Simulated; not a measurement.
# O8W2Sr4, a composed functional: a self-consistent calculation at fixed positions

Program: an electronic-structure code (development build), plane waves with its own PAW datasets. The cell is a known structure type with other elements put in, at an estimated volume. It was generated, and needn't be a real material.

## Input

Lengths are in Å, energies in eV and positions fractional. Keys for the starting density, mixing and convergence are left out.

```yaml
crystal:
  lattice:
    - [0.0, 5.983094, 0.0]
    - [6.071297, -2.991547, 0.0]
    - [3.243258, 0.0, -6.661472]
  atoms:
    - { symbol: O, position: [0.336, 0.672, 0.623] }
    - { symbol: O, position: [0.664, 0.328, 0.377] }
    - { symbol: W, position: [0.1755, 0.351, 0.7725] }
    - { symbol: W, position: [0.8245, 0.649, 0.2275] }
    - { symbol: O, position: [0.084, 0.168, 0.649] }
    - { symbol: O, position: [0.916, 0.832, 0.351] }
    - { symbol: O, position: [0.38, 0.282, 0.926] }
    - { symbol: O, position: [0.098, 0.718, 0.074] }
    - { symbol: O, position: [0.62, 0.718, 0.074] }
    - { symbol: O, position: [0.902, 0.282, 0.926] }
    - { symbol: Sr, position: [0.846, 0.692, 0.741] }
    - { symbol: Sr, position: [0.154, 0.308, 0.259] }
    - { symbol: Sr, position: [0.51, 0.02, 0.765] }
    - { symbol: Sr, position: [0.49, 0.98, 0.235] }
kpoints:
  mp_grid: { grid: [4, 4, 3], shift: [0.0, 0.5, 0.5] }
magnetization:
  spin_polarized: false
scf:
  occupations: { method: fermi_dirac }
  lower_state_search: "off"
hamiltonian:
  pseudopotentials: { kind: paw }
  xc: { exchange: { rpw86: 0.12, slater: 0.88 }, correlation: pbesol }
basis:
  ecutwfc: 420
```

## Result

- Free energy: -38359.9576 eV per cell, -2739.9970 eV per atom (its zero depends on the PAW datasets)
- Energy extrapolated to zero smearing: -38359.8070 eV per cell
- Valence electrons: 116
- k-points at the start of the run: 16
- Spin: not polarised

Electrons near each atom are the smooth valence density's integral over a sphere (radii in Å: O 0.95, W 1.40, Sr 1.40). The spheres may overlap, only waves up to 11 Å⁻¹ are summed, and the values aren't ionic charges.

| Atom | Electrons |
|---|---|
| O 1 | 5.71 |
| O 2 | 5.71 |
| W 3 | 14.60 |
| W 4 | 14.60 |
| O 5 | 5.78 |
| O 6 | 5.78 |
| O 7 | 5.74 |
| O 8 | 5.74 |
| O 9 | 5.74 |
| O 10 | 5.74 |
| Sr 11 | 8.02 |
| Sr 12 | 8.02 |
| Sr 13 | 8.03 |
| Sr 14 | 8.03 |

Long-wave Fourier components of the smooth valence density, as its integral over the cell times exp(-iG·r), in electrons:

| h k l | d, Å | Re | Im |
|---|---|---|---|
| 0 0 1 | 6.662 | 9.32 | 0.00 |
| 0 1 1 | 5.588 | 12.7 | 0.00 |
| 0 1 0 | 5.459 | -7.82 | 0.00 |
| 1 0 0 | 5.247 | 8.24 | 0.00 |
| 1 -1 0 | 5.247 | 8.24 | 0.00 |
| 1 0 1 | 4.621 | 16.1 | 0.00 |
| 1 -1 -1 | 4.621 | 16.1 | 0.00 |
| 1 0 -1 | 3.756 | -16.9 | 0.00 |
| 1 -1 1 | 3.756 | -16.9 | 0.00 |
| 0 1 2 | 3.638 | 20.3 | 0.00 |
| 0 1 -1 | 3.532 | -17.1 | 0.00 |
| 1 1 1 | 3.336 | -9.13 | 0.00 |
| 1 -2 -1 | 3.336 | -9.13 | 0.00 |
| 0 0 2 | 3.331 | -26.9 | 0.00 |

This state isn't known to be the ground state.
